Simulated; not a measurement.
# S4Mg4, a composed functional: a self-consistent calculation at fixed positions

Program: an electronic-structure code (development build), plane waves with its own PAW datasets. The cell is a crystal's, with a point defect. It was generated, and needn't be a real material.

## Input

Lengths are in Å, energies in eV and positions fractional. Keys for the starting density, mixing and convergence are left out.

```yaml
crystal:
  lattice:
    - [-2.614816, 0.021772, 2.620505]
    - [2.675955, -5.347624, 2.6381]
    - [2.576234, 5.291448, 2.625468]
  atoms:
    - { symbol: S, position: [0.955078, 0.293408, 0.773744] }
    - { symbol: S, position: [0.991185, 0.795126, 0.255593] }
    - { symbol: S, position: [0.468105, 0.220815, 0.284187] }
    - { symbol: Mg, position: [0.476348, 0.759532, 0.735436] }
    - { symbol: S, position: [0.005402, 0.971484, 0.925736] }
    - { symbol: Mg, position: [0.00815, 0.463193, 0.456165] }
    - { symbol: Mg, position: [0.436128, 0.023169, 0.487217] }
    - { symbol: Mg, position: [0.540591, 0.522044, 0.016524] }
kpoints:
  mp_grid: { grid: [5, 3, 3], shift: [0.0, 0.5, 0.5] }
magnetization:
  spin_polarized: false
scf:
  occupations: { method: gaussian, width: 0.0266 }
  lower_state_search: "off"
hamiltonian:
  pseudopotentials: { kind: paw }
  xc: { exchange: r2scan, correlation: pbe }
basis:
  ecutwfc: 500
```

## Result

- Free energy: -11333.9649 eV per cell, -1416.7456 eV per atom (its zero depends on the PAW datasets)
- Energy extrapolated to zero smearing: -11333.9642 eV per cell
- Valence electrons: 64
- k-points at the start of the run: 23
- Spin: not polarised

Electrons near each atom are the smooth valence density's integral over a sphere (radii in Å: S 1.32, Mg 1.40). The spheres may overlap, only waves up to 11 Å⁻¹ are summed, and the values aren't ionic charges.

| Atom | Electrons |
|---|---|
| S 1 | 5.40 |
| S 2 | 5.40 |
| S 3 | 5.54 |
| Mg 4 | 9.16 |
| S 5 | 5.33 |
| Mg 6 | 9.06 |
| Mg 7 | 9.26 |
| Mg 8 | 8.91 |

Long-wave Fourier components of the smooth valence density, as its integral over the cell times exp(-iG·r), in electrons:

| h k l | d, Å | Re | Im |
|---|---|---|---|
| 0 1 0 | 6.138 | -2.22 | 2.59 |
| 0 0 1 | 6.051 | -5.45 | 2.07 |
| 0 1 -1 | 5.319 | -0.10 | 2.88 |
| 0 1 1 | 3.718 | -10.2 | 5.56 |
| 1 0 0 | 3.702 | -7.26 | -2.22 |
| 0 2 -1 | 3.219 | -0.72 | 4.44 |
| 0 1 -2 | 3.182 | -9.19 | -7.20 |
| 1 -1 0 | 3.177 | -5.18 | 0.36 |
| 1 0 1 | 3.170 | -3.39 | 1.54 |
| 1 1 0 | 3.163 | -4.40 | -9.88 |
| 1 0 -1 | 3.146 | -2.81 | 9.00 |
| 0 2 0 | 3.069 | 8.06 | 3.23 |
| 1 -1 1 | 3.055 | 7.73 | -0.20 |
| 0 0 2 | 3.026 | 6.69 | 6.77 |

This state isn't known to be the ground state.
